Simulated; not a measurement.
# Mn2Sn2O6, r2SCAN: a self-consistent calculation at fixed positions

Program: an electronic-structure code (development build), plane waves with its own PAW datasets. The cell is strained, with displaced atoms. It was generated, and needn't be a real material. It carries a charge of +1 e.

## Input

Lengths are in Å, energies in eV and positions fractional. Keys for the starting density, mixing and convergence are left out.

```yaml
crystal:
  lattice:
    - [-4.7e-05, -2.978945, 4.346501]
    - [2.459444, -1.680749, -4.346451]
    - [3.184761, 1.680846, 4.346457]
  atoms:
    - { symbol: Mn, position: [0.645293, 0.335206, 0.031833] }
    - { symbol: Mn, position: [0.315666, 0.661639, 0.926385] }
    - { symbol: Sn, position: [0.851592, 0.127682, 0.455015] }
    - { symbol: Sn, position: [0.100395, 0.81573, 0.564389] }
    - { symbol: O, position: [0.070194, 0.572433, 0.727369] }
    - { symbol: O, position: [0.459104, 0.255463, 0.758507] }
    - { symbol: O, position: [0.771939, 0.923151, 0.711466] }
    - { symbol: O, position: [0.979534, 0.444535, 0.273543] }
    - { symbol: O, position: [0.508788, 0.743618, 0.256226] }
    - { symbol: O, position: [0.213934, 0.080209, 0.247862] }
kpoints:
  mp_grid: { grid: [4, 4, 4], shift: [0.0, 0.0, 0.5] }
magnetization:
  spin_polarized: false
scf:
  occupations: { method: fermi_dirac, width: 0.1236 }
  lower_state_search: "off"
hamiltonian:
  pseudopotentials: { kind: paw }
  xc: r2scan
total_charge: 1
basis:
  ecutwfc: 500
```

## Result

- Free energy: -23301.3517 eV per cell, -2330.1352 eV per atom (its zero depends on the PAW datasets)
- Energy extrapolated to zero smearing: -23301.0737 eV per cell
- Valence electrons: 93
- k-points at the start of the run: 32
- Spin: not polarised

Electrons near each atom are the smooth valence density's integral over a sphere (radii in Å: Mn 1.40, Sn 1.40, O 0.95). The spheres may overlap, only waves up to 11 Å⁻¹ are summed, and the values aren't ionic charges.

| Atom | Electrons |
|---|---|
| Mn 1 | 14.24 |
| Mn 2 | 14.37 |
| Sn 3 | 13.08 |
| Sn 4 | 13.39 |
| O 5 | 5.90 |
| O 6 | 5.64 |
| O 7 | 5.90 |
| O 8 | 5.78 |
| O 9 | 5.64 |
| O 10 | 5.80 |

Long-wave Fourier components of the smooth valence density, as the integral over the cell of the density times exp(-iG·r), in electrons:

| h k l | d, Å | Re | Im |
|---|---|---|---|
| 0 0 1 | 4.754 | 0.72 | 4.03 |
| 1 -1 1 | 4.346 | -2.56 | -6.61 |
| 1 0 0 | 4.346 | 3.51 | -1.91 |
| 0 1 0 | 4.346 | -2.26 | 2.25 |
| 1 -1 0 | 3.844 | -16.2 | 0.44 |
| 1 0 1 | 3.844 | -19.8 | -3.83 |
| 0 1 -1 | 3.844 | -10.6 | -1.81 |
| 1 -1 2 | 2.810 | -25.5 | -6.95 |
| 0 1 1 | 2.810 | -25.6 | -4.41 |
| 1 0 -1 | 2.810 | -25.2 | -3.14 |
| 2 -1 1 | 2.635 | 17.6 | 5.02 |
| 1 -2 1 | 2.635 | 20.8 | -0.11 |
| 1 1 0 | 2.635 | 22.5 | 8.24 |
| 1 0 2 | 2.419 | 3.74 | 2.26 |

This state isn't known to be the ground state. Spin polarisation was switched off, and a magnetic state may lie much lower.
